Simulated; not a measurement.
# Zn2Co4O8, r2SCAN: a self-consistent calculation at fixed positions

Program: an electronic-structure code (development build), plane waves with its own PAW datasets. The cell is a known structure type with other elements put in, at an estimated volume. It was generated, and needn't be a real material.

## Input

Lengths are in Å, energies in eV and positions fractional. Keys for the starting density, mixing and convergence are left out.

```yaml
crystal:
  lattice:
    - [0.0, 4.08439356, 4.08439356]
    - [4.08439356, 0.0, 4.08439356]
    - [4.08439356, 4.08439356, 0.0]
  atoms:
    - { symbol: Zn, position: [0.125, 0.125, 0.125] }
    - { symbol: Zn, position: [0.875, 0.875, 0.875] }
    - { symbol: Co, position: [0.5, 0.5, 0.5] }
    - { symbol: Co, position: [0.0, 0.5, 0.5] }
    - { symbol: Co, position: [0.5, 0.5, 0.0] }
    - { symbol: Co, position: [0.5, 0.0, 0.5] }
    - { symbol: O, position: [0.265, 0.265, 0.265] }
    - { symbol: O, position: [0.295, 0.735, 0.735] }
    - { symbol: O, position: [0.265, 0.265, 0.705] }
    - { symbol: O, position: [0.735, 0.295, 0.735] }
    - { symbol: O, position: [0.705, 0.265, 0.265] }
    - { symbol: O, position: [0.735, 0.735, 0.735] }
    - { symbol: O, position: [0.265, 0.705, 0.265] }
    - { symbol: O, position: [0.735, 0.735, 0.295] }
kpoints:
  mp_grid: { grid: [4, 4, 4], shift: [0.0, 0.0, 0.0] }
magnetization:
  spin_polarized: false
scf:
  occupations: { method: fermi_dirac }
  lower_state_search: "off"
hamiltonian:
  pseudopotentials: { kind: paw }
  xc: r2scan
basis:
  ecutwfc: 500
```

## Result

- Free energy: -31726.2744 eV per cell, -2266.1625 eV per atom (its zero depends on the PAW datasets)
- Energy extrapolated to zero smearing: -31726.2742 eV per cell
- Valence electrons: 140
- k-points at the start of the run: 8
- Spin: not polarised

Electrons near each atom are the smooth valence density's integral over a sphere (radii in Å: Zn 1.40, Co 1.39, O 0.95). The spheres may overlap, only waves up to 11 Å⁻¹ are summed, and the values aren't ionic charges.

| Atom | Electrons |
|---|---|
| Zn 1 | 11.75 |
| Zn 2 | 11.75 |
| Co 3 | 17.76 |
| Co 4 | 17.76 |
| Co 5 | 17.76 |
| Co 6 | 17.76 |
| O 7 | 5.75 |
| O 8 | 5.75 |
| O 9 | 5.75 |
| O 10 | 5.75 |
| O 11 | 5.75 |
| O 12 | 5.75 |
| O 13 | 5.75 |
| O 14 | 5.75 |

Long-wave Fourier components of the smooth valence density, as its integral over the cell times exp(-iG·r), in electrons:

| h k l | d, Å | Re | Im |
|---|---|---|---|
| 0 0 1 | 4.716 | -21.2 | 0.00 |
| 0 1 0 | 4.716 | -21.2 | 0.00 |
| 1 0 0 | 4.716 | -21.2 | 0.00 |
| 1 1 1 | 4.716 | 21.2 | 0.00 |
| 0 1 -1 | 2.888 | 17.6 | 0.00 |
| 1 0 -1 | 2.888 | 17.6 | 0.00 |
| 1 1 2 | 2.888 | -17.6 | 0.00 |
| 1 2 1 | 2.888 | -17.6 | 0.00 |
| 1 -1 0 | 2.888 | 17.6 | 0.00 |
| 2 1 1 | 2.888 | -17.6 | 0.00 |
| 1 1 -1 | 2.463 | 31.5 | 0.00 |
| 1 2 0 | 2.463 | -31.5 | 0.00 |
| 2 1 0 | 2.463 | -31.5 | 0.00 |
| 2 2 1 | 2.463 | -31.5 | 0.00 |

This state isn't known to be the ground state.
